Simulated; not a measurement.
# Ir3Hf, a composed functional: a self-consistent calculation at fixed positions

Program: an electronic-structure code (development build), plane waves with its own PAW datasets. The cell is a slab in vacuum. It was generated, and needn't be a real material.

## Input

Lengths are in Å, energies in eV and positions fractional. Keys for the starting density, mixing and convergence are left out.

```yaml
crystal:
  lattice:
    - [5.539992, 0.0, 0.0]
    - [-2.548702, -4.733982, 0.0]
    - [0.0, 0.0, 10.177429]
  atoms:
    - { symbol: Ir, position: [0.341937, 0.681302, 0.107483] }
    - { symbol: Ir, position: [0.83498, 0.658559, 0.115309] }
    - { symbol: Ir, position: [0.329878, 0.174629, 0.116988] }
    - { symbol: Hf, position: [0.84047, 0.181867, 0.116029] }
kpoints:
  mp_grid: { grid: [4, 4, 1], shift: [0.5, 0.0, 0.0] }
magnetization:
  spin_polarized: false
scf:
  occupations: { method: fermi_dirac }
  lower_state_search: "off"
hamiltonian:
  pseudopotentials: { kind: paw }
  xc: { exchange: r2scan, correlation: pbe }
basis:
  ecutwfc: 500
```

## Result

- Free energy: -51564.7287 eV per cell, -12891.1822 eV per atom (its zero depends on the PAW datasets)
- Energy extrapolated to zero smearing: -51564.6476 eV per cell
- Valence electrons: 77
- k-points at the start of the run: 8
- Spin: not polarised

Electrons near each atom are the smooth valence density's integral over a sphere (radii in Å: Ir 1.40, Hf 1.40). The spheres may overlap, only waves up to 11 Å⁻¹ are summed, and the values aren't ionic charges.

| Atom | Electrons |
|---|---|
| Ir 1 | 15.81 |
| Ir 2 | 15.85 |
| Ir 3 | 15.82 |
| Hf 4 | 23.87 |

Long-wave Fourier components of the smooth valence density, as its integral over the cell times exp(-iG·r), in electrons:

| h k l | d, Å | Re | Im |
|---|---|---|---|
| 0 0 1 | 10.177 | 55.2 | -48.2 |
| 0 0 2 | 5.089 | 8.60 | -63.1 |
| 1 0 0 | 4.878 | 4.43 | 6.32 |
| 0 1 0 | 4.734 | 1.90 | -7.68 |
| 1 -1 0 | 4.683 | -5.10 | 5.89 |
| 1 0 1 | 4.399 | 7.72 | 1.27 |
| 1 0 -1 | 4.399 | -1.48 | 7.67 |
| 0 1 1 | 4.292 | -4.43 | -6.87 |
| 0 1 -1 | 4.292 | 6.95 | -3.68 |
| 1 -1 1 | 4.255 | -0.51 | 7.93 |
| 1 -1 -1 | 4.255 | -7.57 | 1.73 |
| 1 0 2 | 3.521 | 6.55 | -4.57 |
| 1 0 -2 | 3.521 | -6.61 | 4.46 |
| 0 1 2 | 3.466 | -8.18 | -1.88 |

This state isn't known to be the ground state.
